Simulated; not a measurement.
# Co2Ge2Se2, a composed functional: a self-consistent calculation at fixed positions

Program: an electronic-structure code (development build), plane waves with its own PAW datasets. The cell is a known structure type with other elements put in, then strained and with its atoms displaced. It was generated, and needn't be a real material.

## Input

Lengths are in Å, energies in eV and positions fractional. Keys for the starting density, mixing and convergence are left out.

```yaml
crystal:
  lattice:
    - [4.717925, 0.012466, -0.024195]
    - [0.01497, 5.67851, -0.043069]
    - [-0.017914, -0.026554, 3.45928]
  atoms:
    - { symbol: Co, position: [0.307673, 0.992322, 0.938374] }
    - { symbol: Co, position: [0.727471, 0.505994, 0.564483] }
    - { symbol: Ge, position: [0.033263, 0.368276, 0.973357] }
    - { symbol: Ge, position: [0.980275, 0.883582, 0.50934] }
    - { symbol: Se, position: [0.447924, 0.638531, 0.001839] }
    - { symbol: Se, position: [0.531489, 0.129546, 0.501838] }
kpoints:
  mp_grid: { grid: [4, 3, 5], shift: [0.0, 0.5, 0.5] }
magnetization:
  spin_polarized: false
scf:
  occupations: { method: fermi_dirac, width: 0.0374 }
  lower_state_search: "off"
hamiltonian:
  pseudopotentials: { kind: paw }
  xc: { exchange: { rpbe: 0.32, rpw86: 0.68 }, correlation: pbesol }
basis:
  ecutwfc: 420
```

## Result

- Free energy: -29948.4368 eV per cell, -4991.4061 eV per atom (its zero depends on the PAW datasets)
- Energy extrapolated to zero smearing: -29948.4299 eV per cell
- Valence electrons: 94
- k-points at the start of the run: 31
- Spin: not polarised

Electrons near each atom are the smooth valence density's integral over a sphere (radii in Å: Co 1.39, Ge 1.40, Se 1.40). The spheres may overlap, only waves up to 11 Å⁻¹ are summed, and the values aren't ionic charges.

| Atom | Electrons |
|---|---|
| Co 1 | 17.84 |
| Co 2 | 17.36 |
| Ge 3 | 13.13 |
| Ge 4 | 13.05 |
| Se 5 | 15.57 |
| Se 6 | 15.64 |

Long-wave Fourier components of the smooth valence density, as its integral over the cell times exp(-iG·r), in electrons:

| h k l | d, Å | Re | Im |
|---|---|---|---|
| 0 1 0 | 5.678 | 1.41 | 1.03 |
| 1 0 0 | 4.718 | -10.1 | -1.83 |
| 1 1 0 | 3.638 | -0.63 | -21.0 |
| 1 -1 0 | 3.619 | -5.17 | -18.9 |
| 0 0 1 | 3.459 | -0.02 | 12.9 |
| 0 1 -1 | 2.974 | -5.25 | 3.57 |
| 0 1 1 | 2.934 | -4.06 | 2.11 |
| 0 2 0 | 2.839 | 22.4 | -1.91 |
| 1 0 -1 | 2.803 | -2.07 | -29.9 |
| 1 0 1 | 2.776 | -2.57 | -30.2 |
| 1 1 -1 | 2.529 | -12.7 | -22.4 |
| 1 -1 1 | 2.503 | 1.54 | 25.8 |
| 1 -1 -1 | 2.498 | -13.8 | 28.6 |
| 1 1 1 | 2.485 | 5.31 | -25.8 |

This state isn't known to be the ground state.
